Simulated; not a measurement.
# Ge2Lu4, PBE: a self-consistent calculation at fixed positions

Program: an electronic-structure code (development build), plane waves with its own PAW datasets. The cell is a known structure type with other elements put in, at an estimated volume. It was generated, and needn't be a real material.

## Input

Lengths are in Å, energies in eV and positions fractional. Keys for the starting density, mixing and convergence are left out.

```yaml
crystal:
  lattice:
    - [5.69574, 0.0, 0.0]
    - [0.0, 5.69574, 0.0]
    - [0.0, 0.0, 3.699142]
  atoms:
    - { symbol: Ge, position: [0.0, 0.0, 0.0] }
    - { symbol: Ge, position: [0.5, 0.5, 0.5] }
    - { symbol: Lu, position: [0.30604, 0.30604, 0.0] }
    - { symbol: Lu, position: [0.19396, 0.80604, 0.5] }
    - { symbol: Lu, position: [0.69396, 0.69396, 0.0] }
    - { symbol: Lu, position: [0.80604, 0.19396, 0.5] }
kpoints:
  mp_grid: { grid: [3, 3, 5], shift: [0.0, 0.0, 0.0] }
magnetization:
  spin_polarized: false
scf:
  occupations: { method: gaussian, width: 0.0448 }
  lower_state_search: "off"
hamiltonian:
  pseudopotentials: { kind: paw }
  xc: pbe
basis:
  ecutwfc: 420
```

## Result

- Free energy: -67514.8927 eV per cell, -11252.4821 eV per atom (its zero depends on the PAW datasets)
- Energy extrapolated to zero smearing: -67514.8848 eV per cell
- Valence electrons: 128
- k-points at the start of the run: 9
- Spin: not polarised

Electrons near each atom are the smooth valence density's integral over a sphere (radii in Å: Ge 1.40, Lu 1.40). The spheres may overlap, only waves up to 11 Å⁻¹ are summed, and the values aren't ionic charges.

| Atom | Electrons |
|---|---|
| Ge 1 | 14.08 |
| Ge 2 | 14.08 |
| Lu 3 | 23.33 |
| Lu 4 | 23.33 |
| Lu 5 | 23.33 |
| Lu 6 | 23.33 |

Long-wave Fourier components of the smooth valence density, as its integral over the cell times exp(-iG·r), in electrons:

| h k l | d, Å | Re | Im |
|---|---|---|---|
| 1 1 0 | 4.027 | 32.3 | 0.00 |
| 1 -1 0 | 4.027 | 32.3 | 0.00 |
| 0 1 1 | 3.102 | -4.29 | 0.00 |
| 0 1 -1 | 3.102 | -4.29 | 0.00 |
| 1 0 1 | 3.102 | -4.29 | 0.00 |
| 1 0 -1 | 3.102 | -4.29 | 0.00 |
| 0 2 0 | 2.848 | -31.9 | 0.00 |
| 2 0 0 | 2.848 | -31.9 | 0.00 |
| 1 1 1 | 2.724 | -57.0 | 0.00 |
| 1 1 -1 | 2.724 | -57.0 | 0.00 |
| 1 -1 1 | 2.724 | 57.0 | 0.00 |
| 1 -1 -1 | 2.724 | 57.0 | 0.00 |
| 1 2 0 | 2.547 | 37.5 | 0.00 |
| 1 -2 0 | 2.547 | -37.5 | 0.00 |

This state isn't known to be the ground state.
